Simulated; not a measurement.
# NZr, PBE: a self-consistent calculation at fixed positions

Program: an electronic-structure code (development build), plane waves with its own PAW datasets. The cell matches entry 1011361 of the Crystallography Open Database, at 0.956 times its volume per atom.

## Input

Lengths are in Å, energies in eV and positions fractional. Keys for the starting density, mixing and convergence are left out.

```yaml
crystal:
  lattice:
    - [0.0, 2.280765, 2.280765]
    - [2.280765, 0.0, 2.280765]
    - [2.280765, 2.280765, 0.0]
  atoms:
    - { symbol: "N", position: [0.0, 0.0, 0.0] }
    - { symbol: Zr, position: [0.5, 0.5, 0.5] }
kpoints:
  mp_grid: { grid: [7, 7, 7], shift: [0.0, 0.0, 0.0] }
magnetization:
  spin_polarized: false
scf:
  occupations: { method: fermi_dirac }
  lower_state_search: "off"
hamiltonian:
  pseudopotentials: { kind: paw }
  xc: pbe
basis:
  ecutwfc: 420
```

## Result

- Free energy: -4571.2971 eV per cell, -2285.6486 eV per atom (its zero depends on the PAW datasets)
- Energy extrapolated to zero smearing: -4571.2844 eV per cell
- Valence electrons: 17
- k-points at the start of the run: 20
- Spin: not polarised

Electrons near each atom are the smooth valence density's integral over a sphere (radii in Å: N 1.02, Zr 1.40). The spheres may overlap, only waves up to 11 Å⁻¹ are summed, and the values aren't ionic charges.

| Atom | Electrons |
|---|---|
| N 1 | 4.99 |
| Zr 2 | 10.39 |

Long-wave Fourier components of the smooth valence density, as its integral over the cell times exp(-iG·r), in electrons:

| h k l | d, Å | Re | Im |
|---|---|---|---|
| 0 0 1 | 2.634 | -1.97 | 0.00 |
| 0 1 0 | 2.634 | -1.97 | 0.00 |
| 1 0 0 | 2.634 | -1.97 | 0.00 |
| 1 1 1 | 2.634 | -1.97 | 0.00 |
| 0 1 1 | 2.281 | 6.62 | 0.00 |
| 1 0 1 | 2.281 | 6.62 | 0.00 |
| 1 1 0 | 2.281 | 6.62 | 0.00 |
| 1 2 1 | 1.613 | 3.08 | 0.00 |
| 2 1 1 | 1.613 | 3.08 | 0.00 |
| 0 1 -1 | 1.613 | 3.08 | 0.00 |
| 1 0 -1 | 1.613 | 3.08 | 0.00 |
| 1 1 2 | 1.613 | 3.08 | 0.00 |
| 1 -1 0 | 1.613 | 3.08 | 0.00 |
| 0 1 2 | 1.375 | -0.22 | 0.00 |

This state isn't known to be the ground state.
